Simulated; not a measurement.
# Na7Cl8, r2SCAN: a self-consistent calculation at fixed positions

Program: an electronic-structure code (development build), plane waves with its own PAW datasets. The cell is a crystal's, with a point defect. It was generated, and needn't be a real material.

## Input

Lengths are in Å, energies in eV and positions fractional. Keys for the starting density, mixing and convergence are left out.

```yaml
crystal:
  lattice:
    - [0.0, 5.7221803, 5.7221803]
    - [5.7221803, 0.0, 5.7221803]
    - [5.7221803, 5.7221803, 0.0]
  atoms:
    - { symbol: Na, position: [0.0, 0.0, 0.5] }
    - { symbol: Na, position: [0.0, 0.5, 0.0] }
    - { symbol: Na, position: [0.0, 0.5, 0.5] }
    - { symbol: Na, position: [0.5, 0.0, 0.0] }
    - { symbol: Na, position: [0.5, 0.0, 0.5] }
    - { symbol: Na, position: [0.5, 0.5, 0.0] }
    - { symbol: Na, position: [0.5, 0.5, 0.5] }
    - { symbol: Cl, position: [0.25, 0.25, 0.25] }
    - { symbol: Cl, position: [0.25936839, 0.25936839, 0.74063161], spin: 0.1667 }
    - { symbol: Cl, position: [0.25936839, 0.74063161, 0.25936839], spin: 0.1667 }
    - { symbol: Cl, position: [0.25936839, 0.74063161, 0.74063161], spin: 0.1667 }
    - { symbol: Cl, position: [0.74063161, 0.25936839, 0.25936839], spin: 0.1667 }
    - { symbol: Cl, position: [0.74063161, 0.25936839, 0.74063161], spin: 0.1667 }
    - { symbol: Cl, position: [0.74063161, 0.74063161, 0.25936839], spin: 0.1667 }
    - { symbol: Cl, position: [0.75, 0.75, 0.75] }
kpoints:
  mp_grid: { grid: [3, 3, 3], shift: [0.0, 0.0, 0.0] }
magnetization:
  spin_polarized: true
scf:
  occupations: { method: fermi_dirac, width: 0.0381 }
hamiltonian:
  pseudopotentials: { kind: paw }
  xc: r2scan
basis:
  ecutwfc: 500
```

## Result

- Free energy: -19116.4109 eV per cell, -1274.4274 eV per atom (its zero depends on the PAW datasets)
- Energy extrapolated to zero smearing: -19116.3794 eV per cell
- Valence electrons: 119
- k-points at the start of the run: 4
- Spin: collinear
- Total spin moment of the cell: about 1.0 μB

Electrons near each atom are the smooth valence density's integral over a sphere (radii in Å: Na 1.40, Cl 1.28). The spheres may overlap, only waves up to 11 Å⁻¹ are summed, and the values aren't ionic charges. The spin moments are the program's own, from other spheres that don't overlap.

| Atom | Electrons | Spin moment, μB |
|---|---|---|
| Na 1 | 8.21 | 0.00 |
| Na 2 | 8.21 | 0.00 |
| Na 3 | 8.21 | 0.00 |
| Na 4 | 8.21 | 0.00 |
| Na 5 | 8.21 | 0.00 |
| Na 6 | 8.21 | 0.00 |
| Na 7 | 8.30 | 0.00 |
| Cl 8 | 6.24 | 0.03 |
| Cl 9 | 6.18 | 0.14 |
| Cl 10 | 6.18 | 0.14 |
| Cl 11 | 6.18 | 0.14 |
| Cl 12 | 6.18 | 0.14 |
| Cl 13 | 6.18 | 0.14 |
| Cl 14 | 6.18 | 0.14 |
| Cl 15 | 6.24 | 0.03 |

Long-wave Fourier components of the smooth valence density, as its integral over the cell times exp(-iG·r), in electrons:

| h k l | d, Å | Re | Im |
|---|---|---|---|
| 0 0 1 | 6.607 | -10.3 | 0.00 |
| 0 1 0 | 6.607 | -10.3 | 0.00 |
| 1 0 0 | 6.607 | -10.3 | 0.00 |
| 1 1 1 | 6.607 | -10.3 | 0.00 |
| 0 1 1 | 5.722 | -7.82 | 0.00 |
| 1 0 1 | 5.722 | -7.82 | 0.00 |
| 1 1 0 | 5.722 | -7.82 | 0.00 |
| 0 1 -1 | 4.046 | -7.10 | 0.00 |
| 1 0 -1 | 4.046 | -7.10 | 0.00 |
| 1 1 2 | 4.046 | -7.10 | 0.00 |
| 1 2 1 | 4.046 | -7.10 | 0.00 |
| 1 -1 0 | 4.046 | -7.10 | 0.00 |
| 2 1 1 | 4.046 | -7.10 | 0.00 |
| 0 1 2 | 3.451 | -6.46 | 0.00 |

This state isn't known to be the ground state.
